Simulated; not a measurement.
# Os2O4, PBE: a self-consistent calculation at fixed positions

Program: an electronic-structure code (development build), plane waves with its own PAW datasets. The cell is a known structure type with other elements put in, at an estimated volume. It was generated, and needn't be a real material.

## Input

Lengths are in Å, energies in eV and positions fractional. Keys for the starting density, mixing and convergence are left out.

```yaml
crystal:
  lattice:
    - [4.70687669, 0.0, 0.0]
    - [0.0, 4.70687669, 0.0]
    - [0.0, 0.0, 3.09407328]
  atoms:
    - { symbol: Os, position: [0.0, 0.0, 0.0], spin: 4.0 }
    - { symbol: Os, position: [0.5, 0.5, 0.5], spin: -4.0 }
    - { symbol: O, position: [0.304, 0.304, 0.0] }
    - { symbol: O, position: [0.696, 0.696, 0.0] }
    - { symbol: O, position: [0.804, 0.196, 0.5] }
    - { symbol: O, position: [0.196, 0.804, 0.5] }
kpoints:
  mp_grid: { grid: [4, 4, 6], shift: [0.0, 0.0, 0.5] }
magnetization:
  spin_polarized: true
scf:
  occupations: { method: fermi_dirac }
hamiltonian:
  pseudopotentials: { kind: paw }
  xc: pbe
basis:
  ecutwfc: 420
```

## Result

- Free energy: -25034.1333 eV per cell, -4172.3555 eV per atom (its zero depends on the PAW datasets)
- Energy extrapolated to zero smearing: -25034.0589 eV per cell
- Valence electrons: 56
- k-points at the start of the run: 21
- Spin: collinear
- Total spin moment of the cell: about 0.0 μB

Electrons near each atom are the smooth valence density's integral over a sphere (radii in Å: Os 1.40, O 0.95). The spheres may overlap, only waves up to 11 Å⁻¹ are summed, and the values aren't ionic charges. The spin moments are the program's own, from other spheres that don't overlap.

| Atom | Electrons | Spin moment, μB |
|---|---|---|
| Os 1 | 15.18 | 0.19 |
| Os 2 | 15.18 | -0.19 |
| O 3 | 5.73 | -0.01 |
| O 4 | 5.73 | -0.01 |
| O 5 | 5.73 | 0.01 |
| O 6 | 5.73 | 0.01 |

Long-wave Fourier components of the smooth valence density, as its integral over the cell times exp(-iG·r), in electrons:

| h k l | d, Å | Re | Im |
|---|---|---|---|
| 1 1 0 | 3.328 | 21.7 | 0.00 |
| 1 -1 0 | 3.328 | 21.7 | 0.00 |
| 0 1 1 | 2.586 | 9.93 | 0.00 |
| 0 1 -1 | 2.586 | 9.93 | 0.00 |
| 1 0 1 | 2.586 | 9.93 | 0.00 |
| 1 0 -1 | 2.586 | 9.93 | 0.00 |
| 0 2 0 | 2.353 | 2.23 | 0.00 |
| 2 0 0 | 2.353 | 2.23 | 0.00 |
| 1 1 1 | 2.266 | -12.3 | 0.00 |
| 1 1 -1 | 2.266 | -12.3 | 0.00 |
| 1 -1 1 | 2.266 | 12.3 | 0.00 |
| 1 -1 -1 | 2.266 | 12.3 | 0.00 |
| 1 2 0 | 2.105 | 7.64 | 0.00 |
| 1 -2 0 | 2.105 | -7.64 | 0.00 |

This state isn't known to be the ground state.
